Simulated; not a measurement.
# Pt2Cr6, PBE: a self-consistent calculation at fixed positions

Program: an electronic-structure code (development build), plane waves with its own PAW datasets. The cell is a known structure type with other elements put in, at an estimated volume. It was generated, and needn't be a real material.

## Input

Lengths are in Å, energies in eV and positions fractional. Keys for the starting density, mixing and convergence are left out.

```yaml
crystal:
  lattice:
    - [4.72578, 0.0, 0.0]
    - [0.0, 4.72578, 0.0]
    - [0.0, 0.0, 4.72578]
  atoms:
    - { symbol: Pt, position: [0.0, 0.0, 0.0] }
    - { symbol: Pt, position: [0.5, 0.5, 0.5] }
    - { symbol: Cr, position: [0.25, 0.0, 0.5], spin: 3.0 }
    - { symbol: Cr, position: [0.5, 0.75, 0.0], spin: -3.0 }
    - { symbol: Cr, position: [0.75, 0.0, 0.5], spin: 3.0 }
    - { symbol: Cr, position: [0.5, 0.25, 0.0], spin: 3.0 }
    - { symbol: Cr, position: [0.0, 0.5, 0.75], spin: 3.0 }
    - { symbol: Cr, position: [0.0, 0.5, 0.25], spin: 3.0 }
kpoints:
  mp_grid: { grid: [4, 4, 4], shift: [0.5, 0.5, 0.5] }
magnetization:
  spin_polarized: true
scf:
  occupations: { method: fermi_dirac }
hamiltonian:
  pseudopotentials: { kind: paw }
  xc: pbe
basis:
  ecutwfc: 420
```

## Result

- Free energy: -45313.2042 eV per cell, -5664.1505 eV per atom (its zero depends on the PAW datasets)
- Energy extrapolated to zero smearing: -45313.0949 eV per cell
- Valence electrons: 120
- k-points at the start of the run: 32 (the crystal's symmetry wasn't imposed)
- Spin: collinear
- Total spin moment of the cell: about 0.0 μB

Electrons near each atom are the smooth valence density's integral over a sphere (radii in Å: Pt 1.40, Cr 1.40). The spheres may overlap, only waves up to 11 Å⁻¹ are summed, and the values aren't ionic charges. The spin moments are the program's own, from other spheres that don't overlap.

| Atom | Electrons | Spin moment, μB |
|---|---|---|
| Pt 1 | 17.34 | 0.00 |
| Pt 2 | 17.34 | 0.00 |
| Cr 3 | 13.69 | 1.59 |
| Cr 4 | 13.69 | -1.59 |
| Cr 5 | 13.69 | -1.59 |
| Cr 6 | 13.69 | 1.59 |
| Cr 7 | 13.69 | 1.59 |
| Cr 8 | 13.69 | -1.59 |

Long-wave Fourier components of the smooth valence density, as its integral over the cell times exp(-iG·r), in electrons:

| h k l | d, Å | Re | Im |
|---|---|---|---|
| 0 1 1 | 3.342 | 3.62 | 0.00 |
| 0 1 -1 | 3.342 | 3.64 | 0.00 |
| 1 0 1 | 3.342 | 3.62 | 0.00 |
| 1 0 -1 | 3.342 | 3.64 | 0.00 |
| 1 1 0 | 3.342 | 3.64 | 0.00 |
| 1 -1 0 | 3.342 | 3.62 | 0.00 |
| 0 0 2 | 2.363 | 32.1 | 0.00 |
| 0 2 0 | 2.363 | 32.1 | 0.00 |
| 2 0 0 | 2.363 | 32.1 | 0.00 |
| 0 1 2 | 2.113 | 27.8 | 0.00 |
| 0 1 -2 | 2.113 | 27.8 | 0.00 |
| 0 2 1 | 2.113 | -27.8 | 0.00 |
| 0 2 -1 | 2.113 | -27.8 | 0.00 |
| 1 0 2 | 2.113 | -27.8 | 0.00 |

This state isn't known to be the ground state.
